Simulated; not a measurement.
# Ag2Ga2Se4, r2SCAN: a self-consistent calculation at fixed positions

Program: an electronic-structure code (development build), plane waves with its own PAW datasets. The cell is a known structure type with other elements put in, then strained and with its atoms displaced. It was generated, and needn't be a real material. It carries a charge of +1 e.

## Input

Lengths are in Å, energies in eV and positions fractional. Keys for the starting density, mixing and convergence are left out.

```yaml
crystal:
  lattice:
    - [-0.059465, 5.784285, 0.100458]
    - [5.982653, -0.059465, -0.259086]
    - [3.193026, 2.772674, -5.209305]
  atoms:
    - { symbol: Ag, position: [0.985814, 0.001597, 0.000484] }
    - { symbol: Ag, position: [0.756468, 0.253902, 0.496966] }
    - { symbol: Ga, position: [0.479649, 0.494402, 0.007267] }
    - { symbol: Ga, position: [0.263845, 0.729143, 0.517968] }
    - { symbol: Se, position: [0.37813, 0.433911, 0.741472] }
    - { symbol: Se, position: [0.582376, 0.1229, 0.260959] }
    - { symbol: Se, position: [0.870822, 0.848589, 0.744687] }
    - { symbol: Se, position: [0.151441, 0.625808, 0.247418] }
kpoints:
  mp_grid: { grid: [4, 4, 4], shift: [0.5, 0.0, 0.0] }
magnetization:
  spin_polarized: false
scf:
  occupations: { method: cold, width: 0.0449 }
  lower_state_search: "off"
hamiltonian:
  pseudopotentials: { kind: paw }
  xc: r2scan
total_charge: 1
basis:
  ecutwfc: 500
```

## Result

- Free energy: -44712.1838 eV per cell, -5589.0230 eV per atom (its zero depends on the PAW datasets)
- Energy extrapolated to zero smearing: -44712.1834 eV per cell
- Valence electrons: 127
- k-points at the start of the run: 32
- Spin: not polarised

Electrons near each atom are the smooth valence density's integral over a sphere (radii in Å: Ag 1.40, Ga 1.40, Se 1.40). The spheres may overlap, only waves up to 11 Å⁻¹ are summed, and the values aren't ionic charges.

| Atom | Electrons |
|---|---|
| Ag 1 | 18.04 |
| Ag 2 | 18.11 |
| Ga 3 | 12.36 |
| Ga 4 | 12.67 |
| Se 5 | 15.51 |
| Se 6 | 15.25 |
| Se 7 | 15.12 |
| Se 8 | 15.15 |

Long-wave Fourier components of the smooth valence density, as the integral over the cell of the density times exp(-iG·r), in electrons:

| h k l | d, Å | Re | Im |
|---|---|---|---|
| 0 1 1 | 5.361 | -0.44 | 1.08 |
| 0 0 1 | 5.113 | -1.84 | 0.39 |
| 1 0 0 | 5.106 | 0.47 | 1.27 |
| 0 1 0 | 4.966 | -1.08 | 0.05 |
| 1 0 1 | 4.962 | 3.27 | -1.82 |
| 1 -1 0 | 4.189 | -0.17 | 6.44 |
| 1 1 1 | 4.114 | 0.54 | 5.86 |
| 1 -1 -1 | 3.386 | 49.3 | -44.1 |
| 1 1 2 | 3.264 | 45.1 | -45.2 |
| 1 1 0 | 3.150 | 45.3 | 45.3 |
| 1 -1 1 | 3.112 | 40.1 | 42.0 |
| 0 1 2 | 3.078 | 9.87 | -6.19 |
| 0 2 1 | 2.982 | 2.87 | 4.36 |
| 1 0 -1 | 2.980 | 7.42 | -7.08 |

This state isn't known to be the ground state.
